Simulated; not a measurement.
# Sm2Se2Tm2, r2SCAN: a self-consistent calculation at fixed positions

Program: an electronic-structure code (development build), plane waves with its own PAW datasets. The cell is a known structure type with other elements put in, at an estimated volume. It was generated, and needn't be a real material.

## Input

Lengths are in Å, energies in eV and positions fractional. Keys for the starting density, mixing and convergence are left out.

```yaml
crystal:
  lattice:
    - [0.0, 4.155322, 0.0]
    - [4.155322, 0.0, 0.0]
    - [2.077661, 2.077661, -8.965703]
  atoms:
    - { symbol: Sm, position: [0.1344, 0.1344, 0.7312] }
    - { symbol: Sm, position: [0.8656, 0.8656, 0.2688] }
    - { symbol: Se, position: [0.3135, 0.3135, 0.373] }
    - { symbol: Se, position: [0.6865, 0.6865, 0.627] }
    - { symbol: Tm, position: [0.5, 0.0, 0.0] }
    - { symbol: Tm, position: [0.0, 0.5, 0.0] }
kpoints:
  mp_grid: { grid: [5, 5, 2], shift: [0.5, 0.5, 0.5] }
magnetization:
  spin_polarized: false
scf:
  occupations: { method: methfessel_paxton, width: 0.0389 }
hamiltonian:
  pseudopotentials: { kind: paw }
  xc: r2scan
basis:
  ecutwfc: 500
```

## Result

- Free energy: -53309.8150 eV per cell, -8884.9692 eV per atom (its zero depends on the PAW datasets)
- Energy extrapolated to zero smearing: -53309.8134 eV per cell
- Valence electrons: 110
- k-points at the start of the run: 25 (the crystal's symmetry wasn't imposed)
- Spin: not polarised

Electrons near each atom are the smooth valence density's integral over a sphere (radii in Å: Sm 1.40, Se 1.40, Tm 1.40). The spheres may overlap, only waves up to 11 Å⁻¹ are summed, and the values aren't ionic charges.

| Atom | Electrons |
|---|---|
| Sm 1 | 13.80 |
| Sm 2 | 13.80 |
| Se 3 | 15.00 |
| Se 4 | 15.00 |
| Tm 5 | 21.21 |
| Tm 6 | 21.21 |

Long-wave Fourier components of the smooth valence density, as its integral over the cell times exp(-iG·r), in electrons:

| h k l | d, Å | Re | Im |
|---|---|---|---|
| 0 0 1 | 8.966 | 18.8 | 0.00 |
| 0 0 2 | 4.483 | 14.6 | 0.00 |
| 0 1 0 | 4.048 | 4.71 | 0.01 |
| 0 1 1 | 4.048 | 4.71 | 0.01 |
| 1 0 0 | 4.048 | 4.71 | 0.01 |
| 1 0 1 | 4.048 | 4.71 | 0.01 |
| 0 1 2 | 3.412 | 6.22 | 0.01 |
| 0 1 -1 | 3.412 | 6.22 | 0.01 |
| 1 0 2 | 3.412 | 6.22 | 0.01 |
| 1 0 -1 | 3.412 | 6.22 | 0.01 |
| 0 0 3 | 2.989 | 53.7 | 0.00 |
| 1 1 1 | 2.938 | 7.61 | 0.00 |
| 1 -1 0 | 2.938 | 7.61 | 0.00 |
| 1 1 0 | 2.792 | -46.4 | 0.01 |

This state isn't known to be the ground state.
